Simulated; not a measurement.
# Pt5AsMnSe4Cr2Cu2, r2SCAN: a self-consistent calculation at fixed positions

Program: an electronic-structure code (development build), plane waves with its own PAW datasets. The cell is a stack of two films. It was generated, and needn't be a real material.

## Input

Lengths are in Å, energies in eV and positions fractional. Keys for the starting density, mixing and convergence are left out.

```yaml
crystal:
  lattice:
    - [6.86963, -0.004275, 0.0116]
    - [0.002339, -3.753441, -0.003163]
    - [0.017755, 0.008852, 10.492103]
  atoms:
    - { symbol: Pt, position: [0.259212, 0.699571, 0.092257] }
    - { symbol: Pt, position: [0.238533, 0.182714, 0.285124] }
    - { symbol: Pt, position: [0.685205, 0.69986, 0.103044] }
    - { symbol: Pt, position: [0.685267, 0.182426, 0.298575] }
    - { symbol: Pt, position: [0.995552, 0.151605, 0.093404] }
    - { symbol: As, position: [0.48456, 0.187086, 0.09437] }
    - { symbol: Mn, position: [0.977497, 0.69083, 0.29791] }
    - { symbol: Se, position: [0.570651, 0.858501, 0.472896] }
    - { symbol: Se, position: [0.692011, 0.394331, 0.732603] }
    - { symbol: Se, position: [0.089774, 0.384116, 0.668279] }
    - { symbol: Se, position: [0.227885, 0.947403, 0.921667] }
    - { symbol: Cr, position: [0.875601, 0.867171, 0.610489] }
    - { symbol: Cr, position: [0.006558, 0.403455, 0.889925] }
    - { symbol: Cu, position: [0.41415, 0.373615, 0.592584] }
    - { symbol: Cu, position: [0.567495, 0.881256, 0.888984] }
kpoints:
  mp_grid: { grid: [3, 5, 2], shift: [0.0, 0.0, 0.0] }
magnetization:
  spin_polarized: false
scf:
  occupations: { method: methfessel_paxton, width: 0.1485 }
  lower_state_search: "off"
hamiltonian:
  pseudopotentials: { kind: paw }
  xc: r2scan
basis:
  ecutwfc: 500
```

## Result

- Free energy: -113384.2166 eV per cell, -7558.9478 eV per atom (its zero depends on the PAW datasets)
- Energy extrapolated to zero smearing: -113384.2178 eV per cell
- Valence electrons: 250
- k-points at the start of the run: 16
- Spin: not polarised

Electrons near each atom are the smooth valence density's integral over a sphere (radii in Å: Pt 1.40, As 1.40, Mn 1.40, Se 1.40, Cr 1.40, Cu 1.40). The spheres may overlap, only waves up to 11 Å⁻¹ are summed, and the values aren't ionic charges.

| Atom | Electrons |
|---|---|
| Pt 1 | 17.84 |
| Pt 2 | 17.00 |
| Pt 3 | 17.30 |
| Pt 4 | 17.09 |
| Pt 5 | 17.31 |
| As 6 | 14.91 |
| Mn 7 | 14.21 |
| Se 8 | 15.23 |
| Se 9 | 15.16 |
| Se 10 | 15.28 |
| Se 11 | 16.13 |
| Cr 12 | 13.22 |
| Cr 13 | 13.56 |
| Cu 14 | 18.53 |
| Cu 15 | 18.58 |

Long-wave Fourier components of the smooth valence density, as its integral over the cell times exp(-iG·r), in electrons:

| h k l | d, Å | Re | Im |
|---|---|---|---|
| 0 0 1 | 10.492 | 29.0 | -11.8 |
| 1 0 0 | 6.870 | -10.2 | 2.77 |
| 1 0 1 | 5.756 | 2.35 | -15.3 |
| 1 0 -1 | 5.738 | 10.0 | -12.2 |
| 0 0 2 | 5.246 | -1.71 | -29.2 |
| 1 0 2 | 4.176 | -27.3 | -13.3 |
| 1 0 -2 | 4.162 | -19.0 | -11.5 |
| 0 1 0 | 3.753 | 9.60 | -10.1 |
| 0 1 -1 | 3.536 | 13.0 | 31.7 |
| 0 1 1 | 3.532 | 18.5 | -9.45 |
| 0 0 3 | 3.497 | 16.7 | 18.9 |
| 2 0 0 | 3.435 | 12.7 | -31.9 |
| 1 1 0 | 3.296 | -29.5 | -0.76 |
| 1 -1 0 | 3.292 | 0.36 | 6.29 |

This state isn't known to be the ground state.
